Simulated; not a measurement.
# Ru4O8, a composed functional: a self-consistent calculation at fixed positions

Program: an electronic-structure code (development build), plane waves with its own PAW datasets. The cell is strained, with displaced atoms. It was generated, and needn't be a real material.

## Input

Lengths are in Å, energies in eV and positions fractional. Keys for the starting density, mixing and convergence are left out.

```yaml
crystal:
  lattice:
    - [4.912168, 0.000186, -0.001198]
    - [0.000186, 4.919229, 0.000807]
    - [-0.001198, 0.000807, 4.913135]
  atoms:
    - { symbol: Ru, position: [0.02313, 0.97179, 0.971296] }
    - { symbol: Ru, position: [0.497657, 0.027545, 0.513159] }
    - { symbol: Ru, position: [0.505208, 0.500811, 0.998032] }
    - { symbol: Ru, position: [0.996128, 0.488308, 0.493809] }
    - { symbol: O, position: [0.392484, 0.359059, 0.357248] }
    - { symbol: O, position: [0.161117, 0.658972, 0.878536] }
    - { symbol: O, position: [0.846733, 0.161624, 0.643587] }
    - { symbol: O, position: [0.653294, 0.865951, 0.140374] }
    - { symbol: O, position: [0.624639, 0.6653, 0.637274] }
    - { symbol: O, position: [0.819765, 0.363581, 0.135229] }
    - { symbol: O, position: [0.128812, 0.840381, 0.368441] }
    - { symbol: O, position: [0.341206, 0.143882, 0.85037] }
kpoints:
  mp_grid: { grid: [4, 4, 4], shift: [0.0, 0.5, 0.0] }
magnetization:
  spin_polarized: false
scf:
  occupations: { method: gaussian, width: 0.015 }
  lower_state_search: "off"
hamiltonian:
  pseudopotentials: { kind: paw }
  xc: { exchange: { rpw86: 0.42, rpbe: 0.58 }, correlation: vwn5 }
basis:
  ecutwfc: 420
```

## Result

- Free energy: -28421.0395 eV per cell, -2368.4200 eV per atom (its zero depends on the PAW datasets)
- Energy extrapolated to zero smearing: -28421.0390 eV per cell
- Valence electrons: 112
- k-points at the start of the run: 32
- Spin: not polarised

Electrons near each atom are the smooth valence density's integral over a sphere (radii in Å: Ru 1.40, O 0.95). The spheres may overlap, only waves up to 11 Å⁻¹ are summed, and the values aren't ionic charges.

| Atom | Electrons |
|---|---|
| Ru 1 | 15.89 |
| Ru 2 | 15.76 |
| Ru 3 | 15.85 |
| Ru 4 | 15.37 |
| O 5 | 5.77 |
| O 6 | 5.87 |
| O 7 | 5.78 |
| O 8 | 5.67 |
| O 9 | 5.70 |
| O 10 | 5.76 |
| O 11 | 5.69 |
| O 12 | 5.82 |

Long-wave Fourier components of the smooth valence density, as the integral over the cell of the density times exp(-iG·r), in electrons:

| h k l | d, Å | Re | Im |
|---|---|---|---|
| 0 1 0 | 4.919 | -0.28 | -0.08 |
| 0 0 1 | 4.913 | 0.00 | 2.95 |
| 1 0 0 | 4.912 | -2.21 | -0.09 |
| 0 1 1 | 3.477 | 0.08 | 8.62 |
| 1 1 0 | 3.476 | 2.92 | 1.45 |
| 1 -1 0 | 3.476 | -0.81 | -6.30 |
| 0 1 -1 | 3.476 | -0.38 | 0.37 |
| 1 0 -1 | 3.475 | -1.95 | -2.37 |
| 1 0 1 | 3.473 | 2.25 | -0.86 |
| 1 -1 -1 | 2.838 | 28.8 | -3.14 |
| 1 1 -1 | 2.838 | 26.0 | -1.25 |
| 1 1 1 | 2.837 | 30.4 | -0.14 |
| 1 -1 1 | 2.837 | 26.0 | -0.99 |
| 0 2 0 | 2.460 | 20.8 | 1.96 |

This state isn't known to be the ground state.
